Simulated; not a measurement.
# Sm2H4, a composed functional: a self-consistent calculation at fixed positions

Program: an electronic-structure code (development build), plane waves with its own PAW datasets. The cell is strained, with displaced atoms. It was generated, and needn't be a real material.

## Input

Lengths are in Å, energies in eV and positions fractional. Keys for the starting density, mixing and convergence are left out.

```yaml
crystal:
  lattice:
    - [-2.674224, -0.13755, 2.759408]
    - [2.65377, 0.050563, 2.738954]
    - [0.188113, 5.357504, -0.086987]
  atoms:
    - { symbol: Sm, position: [0.080809, 0.989204, 0.02658] }
    - { symbol: Sm, position: [0.471834, 0.496206, 0.52408] }
    - { symbol: H, position: [0.907067, 0.550496, 0.231358] }
    - { symbol: H, position: [0.524804, 0.008931, 0.708692] }
    - { symbol: H, position: [0.984477, 0.534392, 0.746026] }
    - { symbol: H, position: [0.541132, 0.079832, 0.196515] }
kpoints:
  mp_grid: { grid: [5, 5, 4], shift: [0.0, 0.5, 0.0] }
magnetization:
  spin_polarized: false
scf:
  occupations: { method: fermi_dirac }
  lower_state_search: "off"
hamiltonian:
  pseudopotentials: { kind: paw }
  xc: { exchange: { rpw86: 0.46, pbe: 0.54 }, correlation: pbe }
basis:
  ecutwfc: 420
```

## Result

- Free energy: -16603.3900 eV per cell, -2767.2317 eV per atom (its zero depends on the PAW datasets)
- Energy extrapolated to zero smearing: -16602.7438 eV per cell
- Valence electrons: 36
- k-points at the start of the run: 51
- Spin: not polarised

Electrons near each atom are the smooth valence density's integral over a sphere (radii in Å: Sm 1.40, H 0.66). The spheres may overlap, only waves up to 11 Å⁻¹ are summed, and the values aren't ionic charges.

| Atom | Electrons |
|---|---|
| Sm 1 | 13.74 |
| Sm 2 | 13.72 |
| H 3 | 0.67 |
| H 4 | 0.70 |
| H 5 | 0.69 |
| H 6 | 0.71 |

Long-wave Fourier components of the smooth valence density, as the integral over the cell of the density times exp(-iG·r), in electrons:

| h k l | d, Å | Re | Im |
|---|---|---|---|
| 0 0 1 | 5.346 | 0.11 | -0.17 |
| 1 0 0 | 3.833 | -1.27 | -6.10 |
| 0 1 0 | 3.811 | -0.03 | 0.45 |
| 1 0 -1 | 3.228 | 17.1 | -0.14 |
| 0 1 1 | 3.145 | 17.7 | -2.06 |
| 0 1 -1 | 3.062 | 17.5 | 3.39 |
| 1 0 1 | 3.013 | 15.9 | -5.00 |
| 1 1 0 | 2.748 | 12.2 | -1.20 |
| 0 0 2 | 2.673 | 12.0 | -5.86 |
| 1 -1 0 | 2.659 | 11.5 | -3.91 |
| 1 1 -1 | 2.476 | 0.03 | -4.07 |
| 1 -1 -1 | 2.450 | 0.19 | -4.75 |
| 1 1 1 | 2.413 | -1.19 | -4.31 |
| 1 -1 1 | 2.317 | -2.26 | -4.75 |

This state isn't known to be the ground state. Spin polarisation was switched off, and a magnetic state may lie much lower.
